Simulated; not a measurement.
# K4O5Te2, r2SCAN with spin-orbit coupling: a self-consistent calculation at fixed positions

Program: an electronic-structure code (development build), plane waves with its own PAW datasets. The cell is a crystal's, with a point defect. It was generated, and needn't be a real material.

## Input

Lengths are in Å, energies in eV and positions fractional. Keys for the starting density, mixing and convergence are left out.

```yaml
crystal:
  lattice:
    - [3.115538, 5.448735, 0.00904]
    - [-3.173577, 5.482244, 0.009262]
    - [-0.00025, 0.011896, 7.158284]
  atoms:
    - { symbol: K, position: [0.000181, 0.991154, 0.998495] }
    - { symbol: O, position: [0.29448, 0.1139, 0.268509] }
    - { symbol: O, position: [0.617726, 0.282101, 0.274734] }
    - { symbol: O, position: [0.726886, 0.894312, 0.745294] }
    - { symbol: O, position: [0.384998, 0.720291, 0.730259] }
    - { symbol: O, position: [0.883541, 0.387781, 0.749378] }
    - { symbol: K, position: [0.301228, 0.356239, 0.631398] }
    - { symbol: K, position: [0.687788, 0.650633, 0.366247] }
    - { symbol: Te, position: [0.336065, 0.356784, 0.159538] }
    - { symbol: Te, position: [0.69561, 0.662297, 0.86579] }
    - { symbol: K, position: [0.979174, 0.997984, 0.494207] }
kpoints:
  mp_grid: { grid: [4, 4, 3], shift: [0.0, 0.0, 0.5] }
magnetization:
  noncollinear: true
  spin_orbit: true
scf:
  occupations: { method: fermi_dirac }
hamiltonian:
  pseudopotentials: { kind: paw_fr }
  xc: r2scan
total_charge: 1
basis:
  ecutwfc: 500
```

## Result

- Free energy: -22984.8872 eV per cell, -2089.5352 eV per atom (its zero depends on the PAW datasets)
- Energy extrapolated to zero smearing: -22984.8179 eV per cell
- Valence electrons: 97
- k-points at the start of the run: 26
- Spin: spinor wavefunctions, with every site's spin moment under 0.01 μB

Electrons near each atom are the smooth valence density's integral over a sphere (radii in Å: K 1.40, O 0.95, Te 1.40). The spheres may overlap, only waves up to 11 Å⁻¹ are summed, and the values aren't ionic charges.

| Atom | Electrons |
|---|---|
| K 1 | 7.82 |
| O 2 | 5.66 |
| O 3 | 5.75 |
| O 4 | 5.76 |
| O 5 | 5.57 |
| O 6 | 5.81 |
| K 7 | 7.83 |
| K 8 | 7.81 |
| Te 9 | 14.72 |
| Te 10 | 15.07 |
| K 11 | 7.83 |

Long-wave Fourier components of the smooth valence density, as its integral over the cell times exp(-iG·r), in electrons:

| h k l | d, Å | Re | Im |
|---|---|---|---|
| 0 0 1 | 7.158 | 3.92 | 4.50 |
| 0 1 0 | 5.476 | -6.91 | -2.32 |
| 1 1 0 | 5.465 | -6.64 | -1.63 |
| 1 0 0 | 5.426 | -8.38 | 5.79 |
| 0 1 1 | 4.353 | -24.5 | 0.00 |
| 1 1 1 | 4.351 | 10.2 | -2.92 |
| 0 1 -1 | 4.346 | 18.2 | 4.93 |
| 1 1 -1 | 4.337 | -16.0 | 1.84 |
| 1 0 1 | 4.328 | -16.0 | 8.44 |
| 1 0 -1 | 4.321 | 13.1 | -5.33 |
| 0 0 2 | 3.579 | -19.6 | 2.39 |
| 1 2 0 | 3.167 | 32.0 | 2.01 |
| 1 -1 0 | 3.144 | 34.3 | 0.01 |
| 2 1 0 | 3.138 | 28.4 | -5.71 |

A later search on this cell and these settings reached a state 15 meV per atom lower, so the state above isn't the ground state.
